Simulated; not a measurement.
# ClPd, PBE0: a self-consistent calculation at fixed positions

Program: an electronic-structure code (development build), plane waves with its own PAW datasets. The cell is a known structure type with other elements put in, at an estimated volume. It was generated, and needn't be a real material.

## Input

Lengths are in Å, energies in eV and positions fractional. Keys for the starting density, mixing and convergence are left out.

```yaml
crystal:
  lattice:
    - [3.05168, 0.0, 0.0]
    - [0.0, 3.05168, 0.0]
    - [0.0, 0.0, 3.65988]
  atoms:
    - { symbol: Cl, position: [0.0, 0.0, 0.0] }
    - { symbol: Pd, position: [0.5, 0.5, 0.5] }
kpoints:
  mp_grid: { grid: [4, 4, 3], shift: [0, 0, 0] }
magnetization:
  spin_polarized: false
scf:
  occupations: { method: fermi_dirac, width: 0.0179 }
hamiltonian:
  pseudopotentials: { kind: paw }
  xc: pbe0
basis:
  ecutwfc: 420
```

## Result

The hybrid ran on the mesh above. Its free energy and density were then corrected to a 6×6×5 mesh, by adding the change that a PBE run showed between the two meshes.

- Free energy: -8054.2362 eV per cell, -4027.1181 eV per atom (its zero depends on the PAW datasets)
- Valence electrons: 25
- k-points at the start of the run: 12
- Spin: not polarised

Electrons near each atom are the smooth valence density's integral over a sphere (radii in Å: Cl 1.28, Pd 1.40). The spheres may overlap, only waves up to 11 Å⁻¹ are summed, and the values aren't ionic charges.

| Atom | Electrons |
|---|---|
| Cl 1 | 6.16 |
| Pd 2 | 17.00 |

Long-wave Fourier components of the smooth valence density, as its integral over the cell times exp(-iG·r), in electrons:

| h k l | d, Å | Re | Im |
|---|---|---|---|
| 0 0 1 | 3.660 | -8.95 | 0.00 |
| 0 1 0 | 3.052 | -8.29 | 0.00 |
| 1 0 0 | 3.052 | -8.29 | 0.00 |
| 0 1 1 | 2.344 | 11.4 | 0.00 |
| 0 1 -1 | 2.344 | 11.4 | 0.00 |
| 1 0 1 | 2.344 | 11.4 | 0.00 |
| 1 0 -1 | 2.344 | 11.4 | 0.00 |
| 1 1 0 | 2.158 | 10.1 | 0.00 |
| 1 -1 0 | 2.158 | 10.1 | 0.00 |
| 1 1 1 | 1.859 | -5.65 | 0.00 |
| 1 1 -1 | 1.859 | -5.65 | 0.00 |
| 1 -1 1 | 1.859 | -5.65 | 0.00 |
| 1 -1 -1 | 1.859 | -5.65 | 0.00 |
| 0 0 2 | 1.830 | 7.51 | 0.00 |

This state isn't known to be the ground state.
